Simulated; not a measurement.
# CoO2H2, a composed functional: a self-consistent calculation at fixed positions

Program: an electronic-structure code (development build), plane waves with its own PAW datasets. The cell is strained, with displaced atoms. It was generated, and needn't be a real material.

## Input

Lengths are in Å, energies in eV and positions fractional. Keys for the starting density, mixing and convergence are left out.

```yaml
crystal:
  lattice:
    - [3.189555, 0.000321, 0.046284]
    - [-1.594499, 2.764041, 0.037106]
    - [0.067595, 0.101601, 4.691735]
  atoms:
    - { symbol: Co, position: [0.972296, 0.988459, 0.996179], spin: 3.0 }
    - { symbol: O, position: [0.322553, 0.642351, 0.229132] }
    - { symbol: O, position: [0.678687, 0.37764, 0.781156] }
    - { symbol: H, position: [0.291891, 0.595879, 0.439488] }
    - { symbol: H, position: [0.67515, 0.3376, 0.570113] }
kpoints:
  mp_grid: { grid: [4, 4, 2], shift: [0, 0, 0] }
magnetization:
  spin_polarized: true
scf:
  occupations: { method: fermi_dirac }
hamiltonian:
  pseudopotentials: { kind: paw }
  xc: { preset: r2scan0, exx: 0.243 }
basis:
  ecutwfc: 500
```

## Result

The hybrid ran on the mesh above. Its free energy and density were then corrected to a 6×6×4 mesh, by adding the change that an r2SCAN run showed between the two meshes.

- Free energy: -6298.6586 eV per cell, -1259.7317 eV per atom (its zero depends on the PAW datasets)
- Valence electrons: 31
- k-points at the start of the run: 20
- Spin: collinear
- Total spin moment of the cell: about 3.0 μB

Electrons near each atom are the smooth valence density's integral over a sphere (radii in Å: Co 1.39, O 0.95, H 0.66). The spheres may overlap, only waves up to 11 Å⁻¹ are summed, and the values aren't ionic charges. The spin moments are the program's own, from other spheres that don't overlap.

| Atom | Electrons | Spin moment, μB |
|---|---|---|
| Co 1 | 16.36 | 2.64 |
| O 2 | 5.89 | 0.05 |
| O 3 | 5.90 | 0.05 |
| H 4 | 1.00 | 0.00 |
| H 5 | 0.97 | 0.00 |

Long-wave Fourier components of the smooth valence density, as the integral over the cell of the density times exp(-iG·r), in electrons:

| h k l | d, Å | Re | Im |
|---|---|---|---|
| 0 0 1 | 4.687 | 15.1 | 0.31 |
| 1 -1 0 | 2.763 | 8.35 | 1.07 |
| 0 1 0 | 2.762 | 5.53 | 1.11 |
| 1 0 0 | 2.761 | 7.69 | 2.05 |
| 1 0 1 | 2.429 | 3.45 | 2.45 |
| 0 1 1 | 2.426 | 16.5 | 0.73 |
| 1 -1 1 | 2.383 | 17.9 | 1.47 |
| 1 -1 -1 | 2.376 | 3.64 | 0.19 |
| 0 0 2 | 2.344 | 4.16 | 0.96 |
| 0 1 -1 | 2.336 | 4.84 | 0.74 |
| 1 0 -1 | 2.332 | 17.3 | 1.86 |
| 1 0 2 | 1.829 | 9.64 | 1.92 |
| 0 1 2 | 1.827 | 12.9 | 0.41 |
| 1 -1 2 | 1.790 | 11.3 | 1.36 |

This state isn't known to be the ground state. The atoms' spin moments are those before the correction to the finer mesh. A hybrid can settle in a wrong state on a partly filled d or f shell, so these values are doubtful.
